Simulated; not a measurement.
# Sr2Ag2Tl2, PBE: a self-consistent calculation at fixed positions

Program: an electronic-structure code (development build), plane waves with its own PAW datasets. The cell is a known structure type with other elements put in, then strained and with its atoms displaced. It was generated, and needn't be a real material.

## Input

Lengths are in Å, energies in eV and positions fractional. Keys for the starting density, mixing and convergence are left out.

```yaml
crystal:
  lattice:
    - [4.877845, 0.050441, 0.037953]
    - [-2.39524, 4.12751, -0.032892]
    - [0.066006, -0.027945, 8.528575]
  atoms:
    - { symbol: Sr, position: [0.934471, 0.939474, 0.005583] }
    - { symbol: Sr, position: [0.976455, 0.96172, 0.508558] }
    - { symbol: Ag, position: [0.292702, 0.622412, 0.264197] }
    - { symbol: Ag, position: [0.654606, 0.389825, 0.744454] }
    - { symbol: Tl, position: [0.314299, 0.679282, 0.777351] }
    - { symbol: Tl, position: [0.718132, 0.347719, 0.262964] }
kpoints:
  mp_grid: { grid: [4, 4, 2], shift: [0.0, 0.5, 0.0] }
magnetization:
  spin_polarized: false
scf:
  occupations: { method: fermi_dirac }
  lower_state_search: "off"
hamiltonian:
  pseudopotentials: { kind: paw }
  xc: pbe
basis:
  ecutwfc: 420
```

## Result

- Free energy: -45158.6524 eV per cell, -7526.4421 eV per atom (its zero depends on the PAW datasets)
- Energy extrapolated to zero smearing: -45158.5775 eV per cell
- Valence electrons: 84
- k-points at the start of the run: 16
- Spin: not polarised

Electrons near each atom are the smooth valence density's integral over a sphere (radii in Å: Sr 1.40, Ag 1.40, Tl 1.40). The spheres may overlap, only waves up to 11 Å⁻¹ are summed, and the values aren't ionic charges.

| Atom | Electrons |
|---|---|
| Sr 1 | 8.02 |
| Sr 2 | 8.01 |
| Ag 3 | 18.16 |
| Ag 4 | 18.12 |
| Tl 5 | 11.41 |
| Tl 6 | 11.47 |

Long-wave Fourier components of the smooth valence density, as its integral over the cell times exp(-iG·r), in electrons:

| h k l | d, Å | Re | Im |
|---|---|---|---|
| 0 0 1 | 8.528 | -1.15 | 0.10 |
| 0 0 2 | 4.264 | -35.7 | 5.18 |
| 1 0 0 | 4.244 | -6.00 | 1.94 |
| 1 -1 0 | 4.167 | -8.47 | -2.01 |
| 0 1 0 | 4.152 | -19.9 | 5.52 |
| 1 0 1 | 3.815 | -10.1 | -5.60 |
| 1 0 -1 | 3.784 | 9.66 | 6.12 |
| 1 -1 1 | 3.769 | 14.9 | 7.67 |
| 0 1 -1 | 3.743 | -3.92 | 1.47 |
| 0 1 1 | 3.723 | 5.64 | 2.66 |
| 1 -1 -1 | 3.720 | -14.5 | -4.29 |
| 1 0 2 | 3.023 | 27.3 | 1.37 |
| 1 -1 2 | 3.006 | 21.4 | -2.66 |
| 1 0 -2 | 2.993 | 18.8 | 5.38 |

This state isn't known to be the ground state.
